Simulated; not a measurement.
# Si2DyIr2, PBE: a self-consistent calculation at fixed positions

Program: an electronic-structure code (development build), plane waves with its own PAW datasets. The cell is strained, with displaced atoms. It was generated, and needn't be a real material.

## Input

Lengths are in Å, energies in eV and positions fractional. Keys for the starting density, mixing and convergence are left out.

```yaml
crystal:
  lattice:
    - [-0.016763, 4.008891, -0.010535]
    - [4.040541, -0.016763, 0.031126]
    - [1.973772, 2.008966, -4.920511]
  atoms:
    - { symbol: Si, position: [0.380584, 0.351417, 0.247837] }
    - { symbol: Si, position: [0.628979, 0.637378, 0.755449] }
    - { symbol: Dy, position: [0.987724, 0.986036, 0.012375] }
    - { symbol: Ir, position: [0.762492, 0.248189, 0.480198] }
    - { symbol: Ir, position: [0.246861, 0.752731, 0.496045] }
kpoints:
  mp_grid: { grid: [5, 5, 4], shift: [0.5, 0.5, 0.0] }
magnetization:
  spin_polarized: false
scf:
  occupations: { method: fermi_dirac }
  lower_state_search: "off"
hamiltonian:
  pseudopotentials: { kind: paw }
  xc: pbe
basis:
  ecutwfc: 420
```

## Result

- Free energy: -35748.9254 eV per cell, -7149.7851 eV per atom (its zero depends on the PAW datasets)
- Energy extrapolated to zero smearing: -35748.5413 eV per cell
- Valence electrons: 62
- k-points at the start of the run: 51
- Spin: not polarised

Electrons near each atom are the smooth valence density's integral over a sphere (radii in Å: Si 1.40, Dy 1.40, Ir 1.40). The spheres may overlap, only waves up to 11 Å⁻¹ are summed, and the values aren't ionic charges.

| Atom | Electrons |
|---|---|
| Si 1 | 4.37 |
| Si 2 | 4.07 |
| Dy 3 | 17.97 |
| Ir 4 | 16.39 |
| Ir 5 | 16.38 |

Long-wave Fourier components of the smooth valence density, as its integral over the cell times exp(-iG·r), in electrons:

| h k l | d, Å | Re | Im |
|---|---|---|---|
| 0 0 1 | 4.930 | -11.0 | -3.35 |
| 0 1 0 | 3.759 | 12.7 | 1.19 |
| 1 0 1 | 3.720 | 12.0 | 0.11 |
| 0 1 1 | 3.718 | 10.1 | -0.03 |
| 1 0 0 | 3.707 | 13.1 | 1.16 |
| 1 -1 0 | 2.857 | -4.88 | 0.24 |
| 1 1 1 | 2.834 | -4.91 | 0.24 |
| 0 1 -1 | 2.569 | 12.6 | 1.85 |
| 1 0 2 | 2.548 | 11.1 | -1.01 |
| 1 0 -1 | 2.535 | 10.1 | 1.86 |
| 0 1 2 | 2.531 | 13.6 | -0.45 |
| 1 -1 1 | 2.488 | 26.7 | -0.17 |
| 0 0 2 | 2.465 | 25.0 | 0.71 |
| 1 1 0 | 2.465 | 26.3 | 1.26 |

This state isn't known to be the ground state.
